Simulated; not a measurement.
# Sc4Au4, revPBE: a self-consistent calculation at fixed positions

Program: an electronic-structure code (development build), plane waves with its own PAW datasets. The cell is disordered. It was generated, and needn't be a real material.

## Input

Lengths are in Å, energies in eV and positions fractional. Keys for the starting density, mixing and convergence are left out.

```yaml
crystal:
  lattice:
    - [5.622183, 0.343346, -0.682276]
    - [-0.210496, 5.312574, 0.678044]
    - [0.038685, -0.046537, 5.134617]
  atoms:
    - { symbol: Sc, position: [0.282228, 0.992748, 0.096344] }
    - { symbol: Sc, position: [0.804125, 0.211528, 0.181424] }
    - { symbol: Sc, position: [0.413833, 0.483988, 0.852674] }
    - { symbol: Sc, position: [0.916821, 0.429283, 0.667417] }
    - { symbol: Au, position: [0.263483, 0.408453, 0.34763] }
    - { symbol: Au, position: [0.861321, 0.881715, 0.834805] }
    - { symbol: Au, position: [0.455705, 0.027453, 0.623206] }
    - { symbol: Au, position: [0.676409, 0.698306, 0.237938] }
kpoints:
  mp_grid: { grid: [3, 4, 4], shift: [0.0, 0.5, 0.5] }
magnetization:
  spin_polarized: false
scf:
  occupations: { method: fermi_dirac }
  lower_state_search: "off"
hamiltonian:
  pseudopotentials: { kind: paw }
  xc: revpbe
basis:
  ecutwfc: 420
```

## Result

- Free energy: -61194.0358 eV per cell, -7649.2545 eV per atom (its zero depends on the PAW datasets)
- Energy extrapolated to zero smearing: -61193.9185 eV per cell
- Valence electrons: 120
- k-points at the start of the run: 24
- Spin: not polarised

Electrons near each atom are the smooth valence density's integral over a sphere (radii in Å: Sc 1.40, Au 1.40). The spheres may overlap, only waves up to 11 Å⁻¹ are summed, and the values aren't ionic charges.

| Atom | Electrons |
|---|---|
| Sc 1 | 9.74 |
| Sc 2 | 9.72 |
| Sc 3 | 9.76 |
| Sc 4 | 9.71 |
| Au 5 | 18.10 |
| Au 6 | 18.12 |
| Au 7 | 18.09 |
| Au 8 | 18.08 |

Long-wave Fourier components of the smooth valence density, as its integral over the cell times exp(-iG·r), in electrons:

| h k l | d, Å | Re | Im |
|---|---|---|---|
| 1 0 0 | 5.636 | -12.6 | 5.86 |
| 0 1 0 | 5.322 | 3.20 | 1.62 |
| 0 0 1 | 5.066 | 0.62 | -2.33 |
| 1 0 -1 | 4.003 | 10.6 | 5.33 |
| 0 1 1 | 3.908 | 5.15 | 25.1 |
| 1 1 0 | 3.908 | -23.1 | 5.08 |
| 1 -1 0 | 3.833 | 14.8 | 8.03 |
| 1 0 1 | 3.569 | 3.58 | 14.0 |
| 0 1 -1 | 3.469 | 9.45 | -4.44 |
| 1 -1 -1 | 3.330 | 4.20 | 8.10 |
| 1 1 1 | 3.105 | 5.82 | -0.19 |
| 1 1 -1 | 3.083 | 29.5 | -0.35 |
| 1 -1 1 | 2.841 | 21.6 | -11.9 |
| 2 0 0 | 2.818 | -14.2 | 26.2 |

This state isn't known to be the ground state.
